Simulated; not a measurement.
# LiNa2F6Cu, PBEsol: a self-consistent calculation at fixed positions

Program: an electronic-structure code (development build), plane waves with its own PAW datasets. The cell is a known structure type with other elements put in, at an estimated volume. It was generated, and needn't be a real material.

## Input

Lengths are in Å, energies in eV and positions fractional. Keys for the starting density, mixing and convergence are left out.

```yaml
crystal:
  lattice:
    - [2.78797089, 4.82890508, 0.0]
    - [-2.78797089, 4.82890508, 0.0]
    - [0.0, 0.0, 4.5382048]
  atoms:
    - { symbol: Li, position: [0.0, 0.0, 0.5] }
    - { symbol: Na, position: [0.3333, 0.3333, 0.2699] }
    - { symbol: Na, position: [0.6666, 0.6667, 0.7301] }
    - { symbol: F, position: [0.1388, 0.1392, 0.7618] }
    - { symbol: F, position: [0.722, 0.1388, 0.7618] }
    - { symbol: F, position: [0.1392, 0.722, 0.7618] }
    - { symbol: F, position: [0.278, 0.8608, 0.2382] }
    - { symbol: F, position: [0.8608, 0.8612, 0.2382] }
    - { symbol: F, position: [0.8612, 0.278, 0.2382] }
    - { symbol: Cu, position: [0.0, 0.0, 0.0], spin: 1.0 }
kpoints:
  mp_grid: { grid: [4, 4, 4], shift: [0.0, 0.0, 0.0] }
magnetization:
  spin_polarized: true
scf:
  occupations: { method: fermi_dirac }
hamiltonian:
  pseudopotentials: { kind: paw }
  xc: pbesol
basis:
  ecutwfc: 420
```

## Result

- Free energy: -14548.7307 eV per cell, -1454.8731 eV per atom (its zero depends on the PAW datasets)
- Energy extrapolated to zero smearing: -14548.7296 eV per cell
- Valence electrons: 82
- k-points at the start of the run: 24
- Spin: collinear
- Total spin moment of the cell: about 2.0 μB

Electrons near each atom are the smooth valence density's integral over a sphere (radii in Å: Li 1.40, Na 1.40, F 0.96, Cu 1.40). The spheres may overlap, only waves up to 11 Å⁻¹ are summed, and the values aren't ionic charges. The spin moments are the program's own, from other spheres that don't overlap.

| Atom | Electrons | Spin moment, μB |
|---|---|---|
| Li 1 | 6.32 | 0.00 |
| Na 2 | 8.05 | 0.00 |
| Na 3 | 8.05 | 0.00 |
| F 4 | 6.80 | 0.12 |
| F 5 | 6.80 | 0.12 |
| F 6 | 6.80 | 0.12 |
| F 7 | 6.80 | 0.12 |
| F 8 | 6.80 | 0.12 |
| F 9 | 6.80 | 0.12 |
| Cu 10 | 22.53 | 1.15 |

Long-wave Fourier components of the smooth valence density, as its integral over the cell times exp(-iG·r), in electrons:

| h k l | d, Å | Re | Im |
|---|---|---|---|
| 0 1 0 | 4.829 | 25.6 | 0.00 |
| 1 0 0 | 4.829 | 25.6 | 0.00 |
| 1 1 0 | 4.829 | 25.6 | 0.00 |
| 0 0 1 | 4.538 | 15.0 | 0.00 |
| 0 1 1 | 3.307 | 9.13 | 0.00 |
| 0 1 -1 | 3.307 | 20.1 | 0.00 |
| 1 0 1 | 3.307 | 9.14 | 0.00 |
| 1 0 -1 | 3.307 | 20.1 | 0.00 |
| 1 1 1 | 3.307 | 20.1 | 0.00 |
| 1 1 -1 | 3.307 | 9.14 | 0.00 |
| 1 2 0 | 2.788 | 20.7 | 0.05 |
| 1 -1 0 | 2.788 | 20.7 | 0.05 |
| 2 1 0 | 2.788 | 20.7 | -0.04 |
| 0 2 0 | 2.414 | -3.84 | 0.00 |

This state isn't known to be the ground state.
